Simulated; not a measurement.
# As2Hf2Au2, r2SCAN: a self-consistent calculation at fixed positions

Program: an electronic-structure code (development build), plane waves with its own PAW datasets. The cell is a known structure type with other elements put in, at an estimated volume. It was generated, and needn't be a real material.

## Input

Lengths are in Å, energies in eV and positions fractional. Keys for the starting density, mixing and convergence are left out.

```yaml
crystal:
  lattice:
    - [4.068368, 0.0, 0.0]
    - [-2.034184, 3.523312, 0.0]
    - [0.0, 0.0, 7.789609]
  atoms:
    - { symbol: As, position: [0.3333, 0.6667, 0.25] }
    - { symbol: As, position: [0.6666, 0.3333, 0.75] }
    - { symbol: Hf, position: [0.0, 0.0, 0.0] }
    - { symbol: Hf, position: [0.0, 0.0, 0.5] }
    - { symbol: Au, position: [0.3333, 0.6667, 0.75] }
    - { symbol: Au, position: [0.6666, 0.3333, 0.25] }
kpoints:
  mp_grid: { grid: [5, 5, 3], shift: [0.0, 0.0, 0.0] }
magnetization:
  spin_polarized: false
scf:
  occupations: { method: fermi_dirac }
  lower_state_search: "off"
hamiltonian:
  pseudopotentials: { kind: paw }
  xc: r2scan
basis:
  ecutwfc: 500
```

## Result

- Free energy: -67522.9692 eV per cell, -11253.8282 eV per atom (its zero depends on the PAW datasets)
- Energy extrapolated to zero smearing: -67522.9396 eV per cell
- Valence electrons: 120
- k-points at the start of the run: 18
- Spin: not polarised

Electrons near each atom are the smooth valence density's integral over a sphere (radii in Å: As 1.40, Hf 1.40, Au 1.40). The spheres may overlap, only waves up to 11 Å⁻¹ are summed, and the values aren't ionic charges.

| Atom | Electrons |
|---|---|
| As 1 | 14.69 |
| As 2 | 14.69 |
| Hf 3 | 23.76 |
| Hf 4 | 23.76 |
| Au 5 | 18.38 |
| Au 6 | 18.38 |

Long-wave Fourier components of the smooth valence density, as its integral over the cell times exp(-iG·r), in electrons:

| h k l | d, Å | Re | Im |
|---|---|---|---|
| 0 0 2 | 3.895 | -11.2 | 0.00 |
| 0 1 0 | 3.523 | 13.7 | 0.00 |
| 1 0 0 | 3.523 | 13.7 | -0.01 |
| 1 -1 0 | 3.523 | 13.7 | -0.01 |
| 0 1 1 | 3.210 | -3.29 | 0.00 |
| 0 1 -1 | 3.210 | 3.29 | 0.00 |
| 1 0 1 | 3.210 | 3.29 | 0.00 |
| 1 0 -1 | 3.210 | -3.29 | 0.00 |
| 1 -1 1 | 3.210 | -3.29 | 0.00 |
| 1 -1 -1 | 3.210 | 3.29 | 0.00 |
| 0 1 2 | 2.613 | 50.5 | 0.00 |
| 0 1 -2 | 2.613 | 50.5 | 0.00 |
| 1 0 2 | 2.613 | 50.5 | 0.01 |
| 1 0 -2 | 2.613 | 50.5 | 0.01 |

This state isn't known to be the ground state.
